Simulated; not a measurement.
# S8Os5K, PBEsol: a self-consistent calculation at fixed positions

Program: an electronic-structure code (development build), plane waves with its own PAW datasets. The cell is a known structure type with other elements put in, at an estimated volume. It was generated, and needn't be a real material.

## Input

Lengths are in Å, energies in eV and positions fractional. Keys for the starting density, mixing and convergence are left out.

```yaml
crystal:
  lattice:
    - [0.0, 3.480658, 0.0]
    - [9.000576, -1.740329, 0.0]
    - [2.214619, 0.0, -8.489902]
  atoms:
    - { symbol: S, position: [0.2406, 0.4812, 0.8409] }
    - { symbol: S, position: [0.7594, 0.5188, 0.1591] }
    - { symbol: Os, position: [0.0, 0.0, 0.0] }
    - { symbol: Os, position: [0.2947, 0.5894, 0.3356] }
    - { symbol: Os, position: [0.7053, 0.4106, 0.6644] }
    - { symbol: S, position: [0.5749, 0.1498, 0.8441] }
    - { symbol: S, position: [0.4251, 0.8502, 0.1559] }
    - { symbol: Os, position: [0.3408, 0.6816, 0.9839] }
    - { symbol: Os, position: [0.6592, 0.3184, 0.0161] }
    - { symbol: K, position: [0.5, 0.0, 0.5] }
    - { symbol: S, position: [0.1712, 0.3424, 0.5111] }
    - { symbol: S, position: [0.8288, 0.6576, 0.4889] }
    - { symbol: S, position: [0.0885, 0.177, 0.166] }
    - { symbol: S, position: [0.9115, 0.823, 0.834] }
kpoints:
  mp_grid: { grid: [5, 2, 2], shift: [0.0, 0.0, 0.5] }
magnetization:
  spin_polarized: false
scf:
  occupations: { method: fermi_dirac }
  lower_state_search: "off"
hamiltonian:
  pseudopotentials: { kind: paw }
  xc: pbesol
basis:
  ecutwfc: 420
```

## Result

- Free energy: -64852.4166 eV per cell, -4632.3155 eV per atom (its zero depends on the PAW datasets)
- Energy extrapolated to zero smearing: -64852.1933 eV per cell
- Valence electrons: 137
- k-points at the start of the run: 10
- Spin: not polarised

Electrons near each atom are the smooth valence density's integral over a sphere (radii in Å: S 1.32, Os 1.40, K 1.40). The spheres may overlap, only waves up to 11 Å⁻¹ are summed, and the values aren't ionic charges.

| Atom | Electrons |
|---|---|
| S 1 | 5.51 |
| S 2 | 5.51 |
| Os 3 | 15.01 |
| Os 4 | 14.96 |
| Os 5 | 14.96 |
| S 6 | 5.58 |
| S 7 | 5.58 |
| Os 8 | 14.97 |
| Os 9 | 14.97 |
| K 10 | 7.80 |
| S 11 | 5.52 |
| S 12 | 5.52 |
| S 13 | 5.53 |
| S 14 | 5.53 |

Long-wave Fourier components of the smooth valence density, as its integral over the cell times exp(-iG·r), in electrons:

| h k l | d, Å | Re | Im |
|---|---|---|---|
| 0 1 0 | 8.709 | -20.1 | 0.00 |
| 0 0 1 | 8.490 | 27.5 | 0.00 |
| 0 1 1 | 7.031 | 23.8 | 0.00 |
| 0 1 -1 | 5.432 | 1.80 | 0.00 |
| 0 2 0 | 4.355 | 10.3 | 0.00 |
| 0 2 1 | 4.346 | -29.6 | 0.00 |
| 0 1 2 | 4.263 | -2.30 | 0.00 |
| 0 0 2 | 4.245 | 27.8 | 0.00 |
| 0 2 -1 | 3.530 | 5.15 | 0.00 |
| 0 2 2 | 3.515 | 16.5 | 0.00 |
| 0 1 -2 | 3.485 | 26.0 | 0.00 |
| 1 0 0 | 3.413 | -8.83 | 0.00 |
| 1 -1 0 | 3.413 | -8.83 | 0.00 |
| 1 0 1 | 3.223 | -9.57 | 0.00 |

This state isn't known to be the ground state.
